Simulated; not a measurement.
# IrGa, r2SCAN with spin-orbit coupling: a self-consistent calculation at fixed positions

Program: an electronic-structure code (development build), plane waves with its own PAW datasets. The cell is strained, with displaced atoms. It was generated, and needn't be a real material.

## Input

Lengths are in Å, energies in eV and positions fractional. Keys for the starting density, mixing and convergence are left out.

```yaml
crystal:
  lattice:
    - [2.995414, -0.027537, 0.017013]
    - [-0.027537, 3.060332, 0.039389]
    - [0.017013, 0.039389, 2.986849]
  atoms:
    - { symbol: Ir, position: [0.499224, 0.514767, 0.4988], spin: 1, spin_axis: [0.0057, 0.01319, 0.9999] }
    - { symbol: Ga, position: [0.993863, 0.994737, 0.026951] }
kpoints:
  mp_grid: { grid: [6, 6, 6], shift: [0.5, 0.0, 0.0] }
magnetization:
  noncollinear: true
  spin_orbit: true
scf:
  occupations: { method: fermi_dirac }
hamiltonian:
  pseudopotentials: { kind: paw_fr }
  xc: r2scan
basis:
  ecutwfc: 500
```

## Result

- Free energy: -15712.4683 eV per cell, -7856.2341 eV per atom (its zero depends on the PAW datasets)
- Energy extrapolated to zero smearing: -15712.4565 eV per cell
- Valence electrons: 30
- k-points at the start of the run: 216
- Spin: spinor wavefunctions, with every site's spin moment under 0.01 μB

Electrons near each atom are the smooth valence density's integral over a sphere (radii in Å: Ir 1.40, Ga 1.40). The spheres may overlap, only waves up to 11 Å⁻¹ are summed, and the values aren't ionic charges.

| Atom | Electrons |
|---|---|
| Ir 1 | 16.26 |
| Ga 2 | 12.56 |

Long-wave Fourier components of the smooth valence density, as its integral over the cell times exp(-iG·r), in electrons:

| h k l | d, Å | Re | Im |
|---|---|---|---|
| 0 1 0 | 3.059 | -0.97 | 1.27 |
| 1 0 0 | 2.995 | -0.91 | 0.31 |
| 0 0 1 | 2.986 | -1.02 | -1.63 |
| 0 1 1 | 2.165 | 13.8 | -1.56 |
| 1 -1 0 | 2.160 | 13.8 | 0.67 |
| 1 0 1 | 2.127 | 13.5 | -0.87 |
| 1 1 0 | 2.121 | 13.5 | -0.03 |
| 0 1 -1 | 2.109 | 13.3 | 0.83 |
| 1 0 -1 | 2.102 | 13.2 | 1.47 |
| 1 -1 -1 | 1.758 | 1.80 | 0.70 |
| 1 1 1 | 1.751 | 1.88 | -0.26 |
| 1 -1 1 | 1.742 | 1.86 | -1.47 |
| 1 1 -1 | 1.708 | 1.84 | 1.85 |
| 0 2 0 | 1.530 | 8.46 | -0.19 |

This state isn't known to be the ground state.
